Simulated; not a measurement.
# Gd3Se3Br3, a composed functional +U: a self-consistent calculation at fixed positions

Program: an electronic-structure code (development build), plane waves with its own PAW datasets. The cell is a known structure type with other elements put in, at an estimated volume. It was generated, and needn't be a real material.

## Input

Lengths are in Å, energies in eV and positions fractional. Keys for the starting density, mixing and convergence are left out.

```yaml
crystal:
  lattice:
    - [5.203768, 9.013186, 0.0]
    - [-5.203768, 9.013186, 0.0]
    - [0.0, 0.0, 4.050768]
  atoms:
    - { symbol: Gd, position: [0.814, 0.365, 0.5] }
    - { symbol: Gd, position: [0.365, 0.821, 0.5] }
    - { symbol: Gd, position: [0.821, 0.814, 0.5] }
    - { symbol: Se, position: [0.184, 0.184, 0.5] }
    - { symbol: Se, position: [0.184, 0.632, 0.5] }
    - { symbol: Se, position: [0.632, 0.184, 0.5] }
    - { symbol: Br, position: [0.517, 0.981, 0.0] }
    - { symbol: Br, position: [0.981, 0.502, 0.0] }
    - { symbol: Br, position: [0.502, 0.517, 0.0] }
kpoints:
  mp_grid: { grid: [2, 2, 5], shift: [0.0, 0.0, 0.5] }
magnetization:
  spin_polarized: false
scf:
  occupations: { method: fermi_dirac, width: 0.0394 }
hamiltonian:
  pseudopotentials: { kind: paw }
  xc:
    exchange: { pbe: { weight: 1.0, kappa: 0.997, mu: 0.2617 } }
    correlation: pbe
  hubbard:
    projectors: all-electron-ortho-atomic
    sites: [{ species: Br, l: p, u_eff: 2.55 }]
basis:
  ecutwfc: 420
```

## Result

- Free energy: -53050.3933 eV per cell, -5894.4881 eV per atom (its zero depends on the PAW datasets)
- Energy extrapolated to zero smearing: -53050.3375 eV per cell
- Valence electrons: 123
- k-points at the start of the run: 6
- Spin: not polarised

Electrons near each atom are the smooth valence density's integral over a sphere (radii in Å: Gd 1.40, Se 1.40, Br 1.40). The spheres may overlap, only waves up to 11 Å⁻¹ are summed, and the values aren't ionic charges.

| Atom | Electrons |
|---|---|
| Gd 1 | 15.66 |
| Gd 2 | 15.66 |
| Gd 3 | 15.66 |
| Se 4 | 14.69 |
| Se 5 | 14.69 |
| Se 6 | 14.69 |
| Br 7 | 6.04 |
| Br 8 | 6.04 |
| Br 9 | 6.04 |

Eigenvalues of the Hubbard occupation matrices (for one spin):

- Br 7 4p: 0.89 0.92 0.92
- Br 8 4p: 0.89 0.92 0.92
- Br 9 4p: 0.89 0.92 0.92

Long-wave Fourier components of the smooth valence density, as its integral over the cell times exp(-iG·r), in electrons:

| h k l | d, Å | Re | Im |
|---|---|---|---|
| 0 1 0 | 9.013 | -1.74 | 2.30 |
| 1 0 0 | 9.013 | -1.74 | 2.30 |
| 1 1 0 | 9.013 | -1.74 | -2.30 |
| 1 2 0 | 5.204 | -30.8 | -0.25 |
| 1 -1 0 | 5.204 | -30.8 | -0.25 |
| 2 1 0 | 5.204 | -30.8 | 0.25 |
| 0 2 0 | 4.507 | -24.4 | 0.67 |
| 2 0 0 | 4.507 | -24.4 | 0.67 |
| 2 2 0 | 4.507 | -24.4 | -0.67 |
| 0 0 1 | 4.051 | -64.2 | 0.00 |
| 0 1 1 | 3.695 | -7.76 | 1.37 |
| 0 1 -1 | 3.695 | -7.76 | 1.37 |
| 1 0 1 | 3.695 | -7.76 | 1.37 |
| 1 0 -1 | 3.695 | -7.76 | 1.37 |

This state isn't known to be the ground state.
